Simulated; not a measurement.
# Si12Eu, r2SCAN: a self-consistent calculation at fixed positions

Program: an electronic-structure code (development build), plane waves with its own PAW datasets. The system is an isolated atom, molecule or cluster in a periodic box.

## Input

Lengths are in Å, energies in eV and positions fractional. Keys for the starting density, mixing and convergence are left out.

```yaml
crystal:
  lattice:
    - [17.314163, 0.0, 0.0]
    - [0.0, 17.046973, 0.0]
    - [0.0, 0.0, 16.111952]
  atoms:
    - { symbol: Si, position: [0.577862103, 0.61215682, 0.376644411] }
    - { symbol: Si, position: [0.518903449, 0.362899976, 0.366657861] }
    - { symbol: Si, position: [0.450742199, 0.645911507, 0.39072592] }
    - { symbol: Si, position: [0.403800122, 0.653453207, 0.52340915] }
    - { symbol: Si, position: [0.397088393, 0.401785646, 0.378158137] }
    - { symbol: Si, position: [0.341198919, 0.407350454, 0.519716214] }
    - { symbol: Si, position: [0.658801081, 0.600720294, 0.488813721] }
    - { symbol: Si, position: [0.601480535, 0.603644421, 0.619311342] }
    - { symbol: Si, position: [0.597389314, 0.346546793, 0.479016082] }
    - { symbol: Si, position: [0.544373124, 0.350044551, 0.606231762] }
    - { symbol: Si, position: [0.477795972, 0.622748691, 0.633342139] }
    - { symbol: Si, position: [0.423204005, 0.384873574, 0.625555408] }
    - { symbol: Eu, position: [0.499698251, 0.498045556, 0.496451372], spin: 7 }
kpoints:
  mp_grid: { grid: [1, 1, 1], shift: [0.0, 0.0, 0.0] }
magnetization:
  spin_polarized: true
scf:
  occupations: { method: fermi_dirac }
hamiltonian:
  pseudopotentials: { kind: paw }
  xc: r2scan
basis:
  ecutwfc: 500
```

## Result

- Free energy: -16429.0304 eV per cell, -1263.7716 eV per atom (its zero depends on the PAW datasets)
- Energy extrapolated to zero smearing: -16428.8890 eV per cell
- Valence electrons: 65
- k-points at the start of the run: 1
- Spin: collinear
- Total spin moment of the cell: about 3.5 μB

Electrons near each atom are the smooth valence density's integral over a sphere (radii in Å: Si 1.40, Eu 1.40). The spheres may overlap, only waves up to 11 Å⁻¹ are summed, and the values aren't ionic charges. The spin moments are the program's own, from other spheres that don't overlap.

| Atom | Electrons | Spin moment, μB |
|---|---|---|
| Si 1 | 3.17 | -0.05 |
| Si 2 | 3.23 | -0.10 |
| Si 3 | 3.16 | -0.14 |
| Si 4 | 3.17 | 0.07 |
| Si 5 | 3.12 | -0.15 |
| Si 6 | 3.06 | -0.14 |
| Si 7 | 3.11 | -0.16 |
| Si 8 | 3.21 | 0.09 |
| Si 9 | 3.20 | -0.17 |
| Si 10 | 3.26 | -0.12 |
| Si 11 | 3.30 | -0.10 |
| Si 12 | 3.28 | -0.12 |
| Eu 13 | 14.79 | 6.60 |

Long-wave Fourier components of the smooth valence density, as its integral over the cell times exp(-iG·r), in electrons:

| h k l | d, Å | Re | Im |
|---|---|---|---|
| 1 0 0 | 17.314 | -55.0 | -0.21 |
| 0 1 0 | 17.047 | -49.0 | -0.27 |
| 0 0 1 | 16.112 | -53.8 | -0.17 |
| 1 1 0 | 12.147 | 39.2 | 0.66 |
| 1 -1 0 | 12.147 | 44.4 | -0.04 |
| 1 0 1 | 11.795 | 45.3 | 0.28 |
| 1 0 -1 | 11.795 | 45.4 | -0.15 |
| 0 1 1 | 11.710 | 40.9 | 0.34 |
| 0 1 -1 | 11.710 | 41.6 | 0.05 |
| 1 1 1 | 9.700 | -33.0 | -0.75 |
| 1 1 -1 | 9.700 | -33.8 | -0.16 |
| 1 -1 1 | 9.700 | -37.1 | 0.03 |
| 1 -1 -1 | 9.700 | -36.7 | 0.14 |
| 2 0 0 | 8.657 | 33.2 | 0.35 |

This state isn't known to be the ground state.
